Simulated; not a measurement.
# Sb4Th2, BLYP: a self-consistent calculation at fixed positions

Program: an electronic-structure code (development build), plane waves with its own PAW datasets. The cell is a known structure type with other elements put in, then strained and with its atoms displaced. It was generated, and needn't be a real material.

## Input

Lengths are in Å, energies in eV and positions fractional. Keys for the starting density, mixing and convergence are left out.

```yaml
crystal:
  lattice:
    - [4.33452, 0.069521, 0.01664]
    - [0.069521, 4.082633, -0.033736]
    - [0.034443, -0.06983, 9.361274]
  atoms:
    - { symbol: Sb, position: [0.992795, 0.994185, 0.988647] }
    - { symbol: Sb, position: [0.505069, 0.506625, 0.992655] }
    - { symbol: Sb, position: [0.499572, 0.017526, 0.630212] }
    - { symbol: Sb, position: [0.990119, 0.504818, 0.36957] }
    - { symbol: Th, position: [0.499983, 0.004318, 0.286882] }
    - { symbol: Th, position: [0.995732, 0.501748, 0.706003] }
kpoints:
  mp_grid: { grid: [4, 5, 2], shift: [0.0, 0.5, 0.0] }
magnetization:
  spin_polarized: false
scf:
  occupations: { method: gaussian, width: 0.1949 }
  lower_state_search: "off"
hamiltonian:
  pseudopotentials: { kind: paw }
  xc: blyp
basis:
  ecutwfc: 420
```

## Result

- Free energy: -52538.8812 eV per cell, -8756.4802 eV per atom (its zero depends on the PAW datasets)
- Energy extrapolated to zero smearing: -52538.8646 eV per cell
- Valence electrons: 84
- k-points at the start of the run: 22
- Spin: not polarised

Electrons near each atom are the smooth valence density's integral over a sphere (radii in Å: Sb 1.40, Th 1.40). The spheres may overlap, only waves up to 11 Å⁻¹ are summed, and the values aren't ionic charges.

| Atom | Electrons |
|---|---|
| Sb 1 | 13.24 |
| Sb 2 | 13.23 |
| Sb 3 | 13.46 |
| Sb 4 | 13.46 |
| Th 5 | 8.60 |
| Th 6 | 8.64 |

Long-wave Fourier components of the smooth valence density, as its integral over the cell times exp(-iG·r), in electrons:

| h k l | d, Å | Re | Im |
|---|---|---|---|
| 0 0 1 | 9.360 | 3.47 | 1.52 |
| 0 0 2 | 4.680 | 9.06 | 2.18 |
| 1 0 0 | 4.333 | 0.00 | 1.74 |
| 0 1 0 | 4.081 | -0.09 | -0.13 |
| 1 0 1 | 3.944 | 0.07 | -3.76 |
| 1 0 -1 | 3.920 | -0.56 | 4.48 |
| 0 1 -1 | 3.763 | -0.58 | -3.45 |
| 0 1 1 | 3.719 | 1.08 | 6.35 |
| 1 0 2 | 3.192 | -0.55 | 15.7 |
| 1 0 -2 | 3.167 | 0.72 | -14.5 |
| 0 0 3 | 3.120 | 38.0 | 3.59 |
| 0 1 -2 | 3.100 | 1.13 | 14.7 |
| 0 1 2 | 3.052 | -1.47 | -13.0 |
| 1 1 0 | 3.021 | -7.72 | 0.80 |

This state isn't known to be the ground state.
